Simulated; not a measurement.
# ClBi2O4Yb, a composed functional: a self-consistent calculation at fixed positions

Program: an electronic-structure code (development build), plane waves with its own PAW datasets. The cell is a known structure type with other elements put in, then strained and with its atoms displaced. It was generated, and needn't be a real material.

## Input

Lengths are in Å, energies in eV and positions fractional. Keys for the starting density, mixing and convergence are left out.

```yaml
crystal:
  lattice:
    - [3.830857, 0.009813, 0.005125]
    - [0.009813, 3.902883, 0.004149]
    - [0.012158, 0.009842, 9.184577]
  atoms:
    - { symbol: Cl, position: [0.998525, 0.93702, 0.496446] }
    - { symbol: Bi, position: [0.50398, 0.496896, 0.733078] }
    - { symbol: Bi, position: [0.516725, 0.470004, 0.271437] }
    - { symbol: O, position: [0.531514, 0.025548, 0.846638] }
    - { symbol: O, position: [0.015738, 0.506599, 0.849206] }
    - { symbol: O, position: [0.519347, 0.988589, 0.148456] }
    - { symbol: O, position: [0.992401, 0.492851, 0.133181] }
    - { symbol: Yb, position: [0.012323, 0.985262, 0.007544] }
kpoints:
  mp_grid: { grid: [5, 5, 2], shift: [0.0, 0.0, 0.5] }
magnetization:
  spin_polarized: false
scf:
  occupations: { method: fermi_dirac }
  lower_state_search: standard
hamiltonian:
  pseudopotentials: { kind: paw }
  xc: { exchange: r2scan, correlation: pbe }
basis:
  ecutwfc: 500
```

## Result

- Free energy: -41986.0451 eV per cell, -5248.2556 eV per atom (its zero depends on the PAW datasets)
- Energy extrapolated to zero smearing: -41985.9379 eV per cell
- Valence electrons: 85
- k-points at the start of the run: 25
- Spin: not polarised

Electrons near each atom are the smooth valence density's integral over a sphere (radii in Å: Cl 1.28, Bi 1.40, O 0.95, Yb 1.40). The spheres may overlap, only waves up to 11 Å⁻¹ are summed, and the values aren't ionic charges.

| Atom | Electrons |
|---|---|
| Cl 1 | 6.21 |
| Bi 2 | 12.76 |
| Bi 3 | 12.62 |
| O 4 | 5.74 |
| O 5 | 5.75 |
| O 6 | 5.75 |
| O 7 | 5.74 |
| Yb 8 | 22.02 |

Long-wave Fourier components of the smooth valence density, as its integral over the cell times exp(-iG·r), in electrons:

| h k l | d, Å | Re | Im |
|---|---|---|---|
| 0 0 1 | 9.184 | 27.0 | -0.62 |
| 0 0 2 | 4.592 | -1.79 | -1.41 |
| 0 1 0 | 3.903 | 3.52 | 1.09 |
| 1 0 0 | 3.831 | 3.99 | 1.24 |
| 0 1 1 | 3.595 | 14.8 | -1.54 |
| 0 1 -1 | 3.589 | 16.4 | 1.36 |
| 1 0 1 | 3.539 | 17.1 | -1.52 |
| 1 0 -1 | 3.532 | 15.4 | -0.05 |
| 0 0 3 | 3.062 | 1.51 | -4.63 |
| 0 1 2 | 2.977 | 34.4 | 2.82 |
| 0 1 -2 | 2.971 | 32.2 | 6.12 |
| 1 0 2 | 2.946 | 35.4 | -4.35 |
| 1 0 -2 | 2.938 | 35.2 | -0.69 |
| 1 1 0 | 2.741 | 15.6 | 3.93 |

This state isn't known to be the ground state.
